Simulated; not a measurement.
# LaBAlRu2, HSE06: a self-consistent calculation at fixed positions

Program: an electronic-structure code (development build), plane waves with its own PAW datasets. The cell is a crystal's, with a point defect. It was generated, and needn't be a real material.

## Input

Lengths are in Å, energies in eV and positions fractional. Keys for the starting density, mixing and convergence are left out.

```yaml
crystal:
  lattice:
    - [4.125017, 0.023235, 0.053499]
    - [0.023235, 4.126986, 0.067195]
    - [0.071933, 0.090349, 5.833452]
  atoms:
    - { symbol: La, position: [0.978008, 0.017281, 0.490538] }
    - { symbol: B, position: [0.00741, 0.985179, 0.988959] }
    - { symbol: Al, position: [0.518019, 0.49153, 0.246283] }
    - { symbol: Ru, position: [0.969257, 0.46688, 0.005822], spin: 2.0 }
    - { symbol: Ru, position: [0.498044, 0.982771, 0.997597], spin: 2.0 }
kpoints:
  mp_grid: { grid: [5, 4, 3], shift: [0, 0, 0] }
magnetization:
  spin_polarized: true
scf:
  occupations: { method: gaussian, width: 0.0188 }
hamiltonian:
  pseudopotentials: { kind: paw }
  xc: hse06
basis:
  ecutwfc: 420
```

## Result

- Free energy: -18709.8450 eV per cell, -3741.9690 eV per atom (its zero depends on the PAW datasets)
- Energy extrapolated to zero smearing: -18709.8450 eV per cell
- Valence electrons: 49
- k-points at the start of the run: 31
- Spin: collinear, with every site's spin moment under 0.01 μB

Electrons near each atom are the smooth valence density's integral over a sphere (radii in Å: La 1.40, B 1.15, Al 1.40, Ru 1.40). The spheres may overlap, only waves up to 11 Å⁻¹ are summed, and the values aren't ionic charges.

| Atom | Electrons |
|---|---|
| La 1 | 8.10 |
| B 2 | 3.27 |
| Al 3 | 2.51 |
| Ru 4 | 15.44 |
| Ru 5 | 15.39 |

Long-wave Fourier components of the smooth valence density, as its integral over the cell times exp(-iG·r), in electrons:

| h k l | d, Å | Re | Im |
|---|---|---|---|
| 0 0 1 | 5.830 | 22.4 | -2.64 |
| 0 1 0 | 4.125 | 6.86 | -1.77 |
| 1 0 0 | 4.124 | 6.41 | 3.09 |
| 0 1 1 | 3.419 | -3.22 | 0.75 |
| 1 0 1 | 3.407 | -3.08 | 1.21 |
| 1 0 -1 | 3.328 | -3.46 | 1.22 |
| 0 1 -1 | 3.318 | -2.65 | -1.46 |
| 1 1 0 | 2.932 | -12.4 | -4.78 |
| 0 0 2 | 2.915 | 23.1 | 0.10 |
| 1 -1 0 | 2.901 | -13.2 | 1.69 |
| 1 1 1 | 2.663 | -18.6 | -4.49 |
| 1 -1 -1 | 2.602 | -18.5 | -0.04 |
| 1 -1 1 | 2.592 | -18.4 | 0.17 |
| 1 1 -1 | 2.578 | -17.5 | -4.38 |

This state isn't known to be the ground state.
